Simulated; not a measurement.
# NiB3P4, PBE: a self-consistent calculation at fixed positions

Program: an electronic-structure code (development build), plane waves with its own PAW datasets. The cell is disordered. It was generated, and needn't be a real material.

## Input

Lengths are in Å, energies in eV and positions fractional. Keys for the starting density, mixing and convergence are left out.

```yaml
crystal:
  lattice:
    - [5.081038, -0.877761, -0.111084]
    - [-0.066025, 4.559105, 0.213306]
    - [0.669826, 0.368936, 4.799114]
  atoms:
    - { symbol: Ni, position: [0.437648, 0.2436, 0.353863] }
    - { symbol: B, position: [0.133238, 0.76157, 0.334912] }
    - { symbol: P, position: [0.315186, 0.027348, 0.893322] }
    - { symbol: P, position: [0.69101, 0.725227, 0.533733] }
    - { symbol: P, position: [0.818683, 0.756525, 0.016416] }
    - { symbol: P, position: [0.158558, 0.509131, 0.77819] }
    - { symbol: B, position: [0.766898, 0.182158, 0.718437] }
    - { symbol: B, position: [0.947113, 0.303137, 0.282008] }
kpoints:
  mp_grid: { grid: [4, 4, 4], shift: [0.5, 0.0, 0.0] }
magnetization:
  spin_polarized: false
scf:
  occupations: { method: fermi_dirac }
hamiltonian:
  pseudopotentials: { kind: paw }
  xc: pbe
basis:
  ecutwfc: 420
```

## Result

- Free energy: -9321.2765 eV per cell, -1165.1596 eV per atom (its zero depends on the PAW datasets)
- Energy extrapolated to zero smearing: -9321.1979 eV per cell
- Valence electrons: 47
- k-points at the start of the run: 32
- Spin: not polarised

Electrons near each atom are the smooth valence density's integral over a sphere (radii in Å: Ni 1.38, B 1.15, P 1.39). The spheres may overlap, only waves up to 11 Å⁻¹ are summed, and the values aren't ionic charges.

| Atom | Electrons |
|---|---|
| Ni 1 | 17.25 |
| B 2 | 2.41 |
| P 3 | 4.43 |
| P 4 | 4.38 |
| P 5 | 4.45 |
| P 6 | 4.42 |
| B 7 | 2.40 |
| B 8 | 2.24 |

Long-wave Fourier components of the smooth valence density, as its integral over the cell times exp(-iG·r), in electrons:

| h k l | d, Å | Re | Im |
|---|---|---|---|
| 1 0 0 | 5.027 | -10.4 | -4.59 |
| 0 0 1 | 4.785 | -8.41 | -8.87 |
| 0 1 0 | 4.440 | 0.57 | -11.6 |
| 1 -1 0 | 3.717 | 4.03 | -13.8 |
| 1 0 1 | 3.709 | 5.19 | 10.4 |
| 0 1 1 | 3.513 | -8.96 | 8.02 |
| 1 0 -1 | 3.265 | 11.8 | -7.01 |
| 0 1 -1 | 3.046 | 10.8 | 8.21 |
| 1 1 0 | 3.040 | -8.34 | 12.3 |
| 1 -1 -1 | 2.972 | 8.42 | 10.1 |
| 1 -1 1 | 2.901 | -13.3 | 1.67 |
| 1 1 1 | 2.796 | 10.3 | -3.42 |
| 2 0 0 | 2.514 | 5.93 | 8.43 |
| 2 -1 0 | 2.403 | -10.2 | 11.3 |

This state isn't known to be the ground state.
